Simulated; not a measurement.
# O4Sc2Rb2, PBE: a self-consistent calculation at fixed positions

Program: an electronic-structure code (development build), plane waves with its own PAW datasets. The cell is a slab in vacuum. It was generated, and needn't be a real material.

## Input

Lengths are in Å, energies in eV and positions fractional. Keys for the starting density, mixing and convergence are left out.

```yaml
crystal:
  lattice:
    - [12.452362, 0.0, 0.0]
    - [0.239738, 3.350805, 0.0]
    - [0.0, 0.0, 11.804419]
  atoms:
    - { symbol: O, position: [0.075842, 0.080621, 0.119052] }
    - { symbol: O, position: [0.590995, 0.519479, 0.038412] }
    - { symbol: O, position: [0.415981, 0.063295, 0.111447] }
    - { symbol: O, position: [0.912289, 0.521092, 0.04322] }
    - { symbol: Sc, position: [0.987495, 0.563321, 0.198001] }
    - { symbol: Sc, position: [0.502155, 0.536099, 0.20109] }
    - { symbol: Rb, position: [0.249732, 0.616794, 0.047339] }
    - { symbol: Rb, position: [0.741525, 0.08388, 0.123221] }
kpoints:
  mp_grid: { grid: [2, 5, 1], shift: [0.0, 0.5, 0.0] }
magnetization:
  spin_polarized: false
scf:
  occupations: { method: fermi_dirac }
  lower_state_search: "off"
hamiltonian:
  pseudopotentials: { kind: paw }
  xc: pbe
basis:
  ecutwfc: 420
```

## Result

- Free energy: -13074.2223 eV per cell, -1634.2778 eV per atom (its zero depends on the PAW datasets)
- Energy extrapolated to zero smearing: -13074.1076 eV per cell
- Valence electrons: 64
- k-points at the start of the run: 6
- Spin: not polarised

Electrons near each atom are the smooth valence density's integral over a sphere (radii in Å: O 0.95, Sc 1.40, Rb 1.40). The spheres may overlap, only waves up to 11 Å⁻¹ are summed, and the values aren't ionic charges.

| Atom | Electrons |
|---|---|
| O 1 | 5.50 |
| O 2 | 5.39 |
| O 3 | 5.48 |
| O 4 | 5.40 |
| Sc 5 | 9.64 |
| Sc 6 | 9.45 |
| Rb 7 | 7.49 |
| Rb 8 | 7.53 |

Long-wave Fourier components of the smooth valence density, as the integral over the cell of the density times exp(-iG·r), in electrons:

| h k l | d, Å | Re | Im |
|---|---|---|---|
| 1 0 0 | 12.421 | -0.27 | 1.71 |
| 0 0 1 | 11.804 | 41.4 | -38.8 |
| 1 0 1 | 8.556 | 1.60 | 0.23 |
| 1 0 -1 | 8.556 | -1.86 | 0.38 |
| 2 0 0 | 6.210 | 15.3 | 0.58 |
| 0 0 2 | 5.902 | 3.07 | -39.0 |
| 2 0 1 | 5.496 | 4.38 | -14.9 |
| 2 0 -1 | 5.496 | 3.01 | 15.1 |
| 1 0 2 | 5.331 | 0.50 | -1.82 |
| 1 0 -2 | 5.331 | -1.19 | -0.99 |
| 2 0 2 | 4.278 | -12.3 | -8.73 |
| 2 0 -2 | 4.278 | -13.3 | 7.59 |
| 3 0 0 | 4.140 | 1.82 | 2.11 |
| 0 0 3 | 3.935 | -11.4 | -15.5 |

This state isn't known to be the ground state.
